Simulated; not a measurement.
# As2Ni2Hf, r2SCAN0: a self-consistent calculation at fixed positions

Program: an electronic-structure code (development build), plane waves with its own PAW datasets. The cell is a known structure type with other elements put in, then strained and with its atoms displaced. It was generated, and needn't be a real material.

## Input

Lengths are in Å, energies in eV and positions fractional. Keys for the starting density, mixing and convergence are left out.

```yaml
crystal:
  lattice:
    - [0.028468, 3.85197, 0.042349]
    - [3.796157, 0.028468, 0.046231]
    - [1.856413, 1.889014, -4.610974]
  atoms:
    - { symbol: As, position: [0.361608, 0.376619, 0.235549] }
    - { symbol: As, position: [0.601319, 0.661953, 0.767302] }
    - { symbol: Ni, position: [0.76429, 0.249491, 0.478696], spin: 2.0 }
    - { symbol: Ni, position: [0.223426, 0.73547, 0.496158], spin: 2.0 }
    - { symbol: Hf, position: [0.034895, 0.008353, 0.98382] }
kpoints:
  mp_grid: { grid: [3, 3, 2], shift: [0, 0, 0] }
magnetization:
  spin_polarized: true
scf:
  occupations: { method: fermi_dirac, width: 0.0145 }
hamiltonian:
  pseudopotentials: { kind: paw }
  xc: r2scan0
basis:
  ecutwfc: 500
```

## Result

The hybrid ran on the mesh above. Its free energy and density were then corrected to a 5×5×4 mesh, by adding the change that an r2SCAN run showed between the two meshes.

- Free energy: -37142.2782 eV per cell, -7428.4556 eV per atom (its zero depends on the PAW datasets)
- Valence electrons: 92
- k-points at the start of the run: 10
- Spin: collinear
- Total spin moment of the cell: about 0.0 μB

Electrons near each atom are the smooth valence density's integral over a sphere (radii in Å: As 1.40, Ni 1.38, Hf 1.40). The spheres may overlap, only waves up to 11 Å⁻¹ are summed, and the values aren't ionic charges. The spin moments are the program's own, from other spheres that don't overlap.

| Atom | Electrons | Spin moment, μB |
|---|---|---|
| As 1 | 15.03 | 0.01 |
| As 2 | 14.93 | 0.01 |
| Ni 3 | 18.49 | 0.01 |
| Ni 4 | 18.44 | 0.09 |
| Hf 5 | 23.91 | 0.05 |

Long-wave Fourier components of the smooth valence density, as its integral over the cell times exp(-iG·r), in electrons:

| h k l | d, Å | Re | Im |
|---|---|---|---|
| 0 0 1 | 4.653 | -7.97 | -0.36 |
| 1 0 0 | 3.586 | 6.41 | -5.98 |
| 0 1 0 | 3.544 | 4.06 | 0.62 |
| 1 0 1 | 3.531 | 0.22 | -4.34 |
| 0 1 1 | 3.485 | 0.30 | 3.30 |
| 1 1 1 | 2.723 | 8.80 | -7.33 |
| 1 -1 0 | 2.684 | 7.74 | 1.90 |
| 1 0 -1 | 2.442 | 20.0 | -3.19 |
| 0 1 -1 | 2.431 | 29.2 | -3.70 |
| 1 0 2 | 2.391 | 24.7 | 0.80 |
| 1 1 0 | 2.384 | 36.3 | -1.85 |
| 0 1 2 | 2.374 | 23.3 | 1.44 |
| 0 0 2 | 2.327 | 20.8 | 6.89 |
| 1 -1 1 | 2.327 | 37.1 | 0.54 |

This state isn't known to be the ground state.
